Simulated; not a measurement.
# Tl2C2, PBE: a self-consistent calculation at fixed positions

Program: an electronic-structure code (development build), plane waves with its own PAW datasets. The cell is disordered. It was generated, and needn't be a real material.

## Input

Lengths are in Å, energies in eV and positions fractional. Keys for the starting density, mixing and convergence are left out.

```yaml
crystal:
  lattice:
    - [4.729771, -0.592074, -1.654315]
    - [0.08623, 5.259416, -0.009514]
    - [-0.194236, -0.351309, 5.878133]
  atoms:
    - { symbol: Tl, position: [0.299629, 0.998271, 0.245051] }
    - { symbol: Tl, position: [0.756922, 0.455924, 0.082638] }
    - { symbol: C, position: [0.999939, 0.924674, 0.6484] }
    - { symbol: C, position: [0.552359, 0.548965, 0.537613] }
kpoints:
  mp_grid: { grid: [4, 4, 4], shift: [0.5, 0.0, 0.0] }
magnetization:
  spin_polarized: false
scf:
  occupations: { method: fermi_dirac }
  lower_state_search: "off"
hamiltonian:
  pseudopotentials: { kind: paw }
  xc: pbe
basis:
  ecutwfc: 420
```

## Result

- Free energy: -23377.3459 eV per cell, -5844.3365 eV per atom (its zero depends on the PAW datasets)
- Energy extrapolated to zero smearing: -23377.2683 eV per cell
- Valence electrons: 34
- k-points at the start of the run: 32
- Spin: not polarised

Electrons near each atom are the smooth valence density's integral over a sphere (radii in Å: Tl 1.40, C 1.06). The spheres may overlap, only waves up to 11 Å⁻¹ are summed, and the values aren't ionic charges.

| Atom | Electrons |
|---|---|
| Tl 1 | 11.10 |
| Tl 2 | 11.09 |
| C 3 | 2.91 |
| C 4 | 2.95 |

Long-wave Fourier components of the smooth valence density, as its integral over the cell times exp(-iG·r), in electrons:

| h k l | d, Å | Re | Im |
|---|---|---|---|
| 0 0 1 | 5.487 | 3.94 | -12.0 |
| 0 1 0 | 5.204 | 0.15 | -0.14 |
| 1 0 0 | 4.683 | -2.37 | 1.46 |
| 1 0 -1 | 4.437 | 5.81 | 2.41 |
| 0 1 -1 | 3.990 | -3.51 | -0.51 |
| 1 -1 0 | 3.735 | -0.15 | -17.2 |
| 0 1 1 | 3.593 | -7.61 | -6.39 |
| 1 -1 -1 | 3.445 | 4.24 | -12.1 |
| 1 1 -1 | 3.311 | 9.73 | -9.41 |
| 1 1 0 | 3.273 | 3.52 | -14.8 |
| 1 0 1 | 3.060 | -2.43 | 8.48 |
| 1 0 -2 | 2.858 | -5.54 | 11.2 |
| 1 -1 1 | 2.822 | -13.3 | -0.10 |
| 0 0 2 | 2.743 | -1.99 | -8.39 |

This state isn't known to be the ground state.
